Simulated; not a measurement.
# F4B, a composed functional: a self-consistent calculation at fixed positions

Program: an electronic-structure code (development build), plane waves with its own PAW datasets. The cell is a known structure type with other elements put in, then strained and with its atoms displaced. It was generated, and needn't be a real material.

## Input

Lengths are in Å, energies in eV and positions fractional. Keys for the starting density, mixing and convergence are left out.

```yaml
crystal:
  lattice:
    - [-2.78542, 2.716384, 2.698627]
    - [2.720471, -2.519571, 2.436865]
    - [2.564218, 2.29837, -2.501814]
  atoms:
    - { symbol: F, position: [0.356961, 0.361793, 0.329099] }
    - { symbol: F, position: [0.654153, 0.006906, 0.99174] }
    - { symbol: F, position: [0.993525, 0.987965, 0.65607] }
    - { symbol: F, position: [0.991396, 0.648059, 0.986411] }
    - { symbol: B, position: [0.986951, 0.020445, 0.996873] }
kpoints:
  mp_grid: { grid: [3, 3, 3], shift: [0, 0, 0] }
magnetization:
  spin_polarized: false
scf:
  occupations: { method: fermi_dirac }
hamiltonian:
  pseudopotentials: { kind: paw }
  xc: { exchange: pbe, correlation: pbe, exx: { coeff: 0.445 } }
basis:
  ecutwfc: 420
```

## Result

The hybrid ran on the mesh above. Its free energy and density were then corrected to a 5×5×5 mesh, by adding the change that a PBE run showed between the two meshes.

- Free energy: -3384.3311 eV per cell, -676.8662 eV per atom (its zero depends on the PAW datasets)
- Valence electrons: 31
- k-points at the start of the run: 14
- Spin: not polarised

Electrons near each atom are the smooth valence density's integral over a sphere (radii in Å: F 0.96, B 1.15). The spheres may overlap, only waves up to 11 Å⁻¹ are summed, and the values aren't ionic charges.

| Atom | Electrons |
|---|---|
| F 1 | 6.68 |
| F 2 | 6.70 |
| F 3 | 6.71 |
| F 4 | 6.54 |
| B 5 | 3.99 |

Long-wave Fourier components of the smooth valence density, as its integral over the cell times exp(-iG·r), in electrons:

| h k l | d, Å | Re | Im |
|---|---|---|---|
| 1 -1 0 | 3.786 | 6.36 | 0.15 |
| 1 0 0 | 3.719 | 5.93 | 0.92 |
| 1 0 -1 | 3.710 | 6.84 | -1.10 |
| 0 1 0 | 3.637 | 5.75 | 0.16 |
| 0 0 1 | 3.479 | 6.78 | 0.51 |
| 0 1 -1 | 3.446 | 6.82 | -2.08 |
| 1 -1 -1 | 2.635 | -10.6 | 0.66 |
| 1 1 -1 | 2.562 | -10.4 | 0.69 |
| 1 -1 1 | 2.495 | -9.37 | -0.54 |
| 2 -1 -1 | 2.233 | -1.76 | -11.9 |
| 2 0 -1 | 2.196 | -2.39 | -10.6 |
| 2 -1 0 | 2.190 | -1.36 | -11.1 |
| 1 -2 0 | 2.140 | -2.24 | 10.1 |
| 1 1 0 | 2.103 | -1.07 | 11.3 |

This state isn't known to be the ground state.
